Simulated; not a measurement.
# Ir2, PBE: a self-consistent calculation at fixed positions

Program: an electronic-structure code (development build), plane waves with its own PAW datasets. The cell is a known structure type with other elements put in, at an estimated volume. It was generated, and needn't be a real material.

## Input

Lengths are in Å, energies in eV and positions fractional. Keys for the starting density, mixing and convergence are left out.

```yaml
crystal:
  lattice:
    - [2.737787, 0.0, 0.0]
    - [-1.368894, 2.370997, 0.0]
    - [0.0, 0.0, 4.323012]
  atoms:
    - { symbol: Ir, position: [0.3333, 0.6667, 0.25] }
    - { symbol: Ir, position: [0.6666, 0.3333, 0.75] }
kpoints:
  mp_grid: { grid: [7, 7, 4], shift: [0.0, 0.0, 0.0] }
magnetization:
  spin_polarized: false
scf:
  occupations: { method: fermi_dirac, width: 0.0714 }
  lower_state_search: "off"
hamiltonian:
  pseudopotentials: { kind: paw }
  xc: pbe
basis:
  ecutwfc: 420
```

## Result

- Free energy: -23870.5118 eV per cell, -11935.2559 eV per atom (its zero depends on the PAW datasets)
- Energy extrapolated to zero smearing: -23870.5034 eV per cell
- Valence electrons: 34
- k-points at the start of the run: 48
- Spin: not polarised

Electrons near each atom are the smooth valence density's integral over a sphere (radii in Å: Ir 1.40). The spheres may overlap, only waves up to 11 Å⁻¹ are summed, and the values aren't ionic charges.

| Atom | Electrons |
|---|---|
| Ir 1 | 16.26 |
| Ir 2 | 16.26 |

Long-wave Fourier components of the smooth valence density, as its integral over the cell times exp(-iG·r), in electrons:

| h k l | d, Å | Re | Im |
|---|---|---|---|
| 0 1 0 | 2.371 | -7.46 | 0.00 |
| 1 -1 0 | 2.371 | -7.46 | 0.00 |
| 1 0 0 | 2.371 | -7.46 | 0.00 |
| 0 0 2 | 2.162 | -12.9 | 0.00 |
| 0 1 1 | 2.079 | 10.5 | 0.00 |
| 0 1 -1 | 2.079 | -10.5 | 0.00 |
| 1 0 1 | 2.079 | -10.5 | 0.00 |
| 1 0 -1 | 2.079 | 10.5 | 0.00 |
| 1 -1 1 | 2.079 | 10.5 | 0.00 |
| 1 -1 -1 | 2.079 | -10.5 | 0.00 |
| 0 1 2 | 1.597 | 3.45 | 0.00 |
| 0 1 -2 | 1.597 | 3.45 | 0.00 |
| 1 -1 2 | 1.597 | 3.45 | 0.00 |
| 1 -1 -2 | 1.597 | 3.45 | 0.00 |

This state isn't known to be the ground state.
